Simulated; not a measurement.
# Au4Se8Na4, r2SCAN: a self-consistent calculation at fixed positions

Program: an electronic-structure code (development build), plane waves with its own PAW datasets. The cell is a known structure type with other elements put in, at an estimated volume, with no exact symmetry. It was generated, and needn't be a real material.

## Input

Lengths are in Å, energies in eV and positions fractional. Keys for the starting density, mixing and convergence are left out.

```yaml
crystal:
  lattice:
    - [7.05714271, 0.02623161, -0.11359498]
    - [0.03142083, 8.44034829, 0.01970775]
    - [-1.88849112, 0.00864131, 6.80518692]
  atoms:
    - { symbol: Au, position: [0.262181, 0.662232, 0.037876] }
    - { symbol: Au, position: [0.790935, 0.141575, 0.524998] }
    - { symbol: Au, position: [0.797003, 0.375282, 0.028058] }
    - { symbol: Au, position: [0.201251, 0.870952, 0.490881] }
    - { symbol: Se, position: [0.415195, 0.813346, 0.270573] }
    - { symbol: Se, position: [0.600663, 0.319917, 0.253325] }
    - { symbol: Se, position: [0.640421, 0.174485, 0.782573] }
    - { symbol: Se, position: [0.434527, 0.667642, 0.743183] }
    - { symbol: Na, position: [0.336654, 0.37886, 0.498032] }
    - { symbol: Na, position: [0.710217, 0.871295, 0.981086] }
    - { symbol: Na, position: [0.711292, 0.646325, 0.544945] }
    - { symbol: Na, position: [0.286836, 0.129039, 0.988954] }
    - { symbol: Se, position: [0.004406, 0.567999, 0.25371] }
    - { symbol: Se, position: [0.022942, 0.09119, 0.26782] }
    - { symbol: Se, position: [0.013682, 0.390976, 0.788797] }
    - { symbol: Se, position: [0.910277, 0.931286, 0.715934] }
kpoints:
  mp_grid: { grid: [3, 2, 3], shift: [0.5, 0.5, 0.5] }
magnetization:
  spin_polarized: false
scf:
  occupations: { method: fermi_dirac }
  lower_state_search: "off"
hamiltonian:
  pseudopotentials: { kind: paw }
  xc: r2scan
basis:
  ecutwfc: 500
```

## Result

- Free energy: -102438.6008 eV per cell, -6402.4125 eV per atom (its zero depends on the PAW datasets)
- Energy extrapolated to zero smearing: -102438.5475 eV per cell
- Valence electrons: 240
- k-points at the start of the run: 9
- Spin: not polarised

Electrons near each atom are the smooth valence density's integral over a sphere (radii in Å: Au 1.40, Se 1.40, Na 1.40). The spheres may overlap, only waves up to 11 Å⁻¹ are summed, and the values aren't ionic charges.

| Atom | Electrons |
|---|---|
| Au 1 | 17.98 |
| Au 2 | 18.08 |
| Au 3 | 17.98 |
| Au 4 | 17.78 |
| Se 5 | 15.46 |
| Se 6 | 15.13 |
| Se 7 | 15.19 |
| Se 8 | 14.97 |
| Na 9 | 8.20 |
| Na 10 | 8.29 |
| Na 11 | 8.29 |
| Na 12 | 8.19 |
| Se 13 | 14.93 |
| Se 14 | 14.93 |
| Se 15 | 14.88 |
| Se 16 | 15.21 |

Long-wave Fourier components of the smooth valence density, as the integral over the cell of the density times exp(-iG·r), in electrons:

| h k l | d, Å | Re | Im |
|---|---|---|---|
| 0 1 0 | 8.440 | 1.74 | -2.65 |
| 0 0 1 | 6.774 | -1.68 | -2.47 |
| 1 0 0 | 6.770 | 12.0 | 11.2 |
| 1 0 -1 | 5.654 | 15.7 | 2.37 |
| 1 1 0 | 5.303 | 55.4 | -7.70 |
| 0 1 1 | 5.295 | -21.6 | 2.56 |
| 0 1 -1 | 5.271 | -27.3 | -12.4 |
| 1 -1 0 | 5.259 | -43.1 | 17.2 |
| 1 1 -1 | 4.704 | -1.25 | -1.88 |
| 1 -1 -1 | 4.691 | 5.28 | -9.35 |
| 1 0 1 | 4.228 | -21.2 | -1.47 |
| 0 2 0 | 4.220 | -19.2 | 0.74 |
| 1 1 1 | 3.792 | -33.8 | -10.7 |
| 1 -1 1 | 3.768 | -45.8 | 14.6 |

This state isn't known to be the ground state.
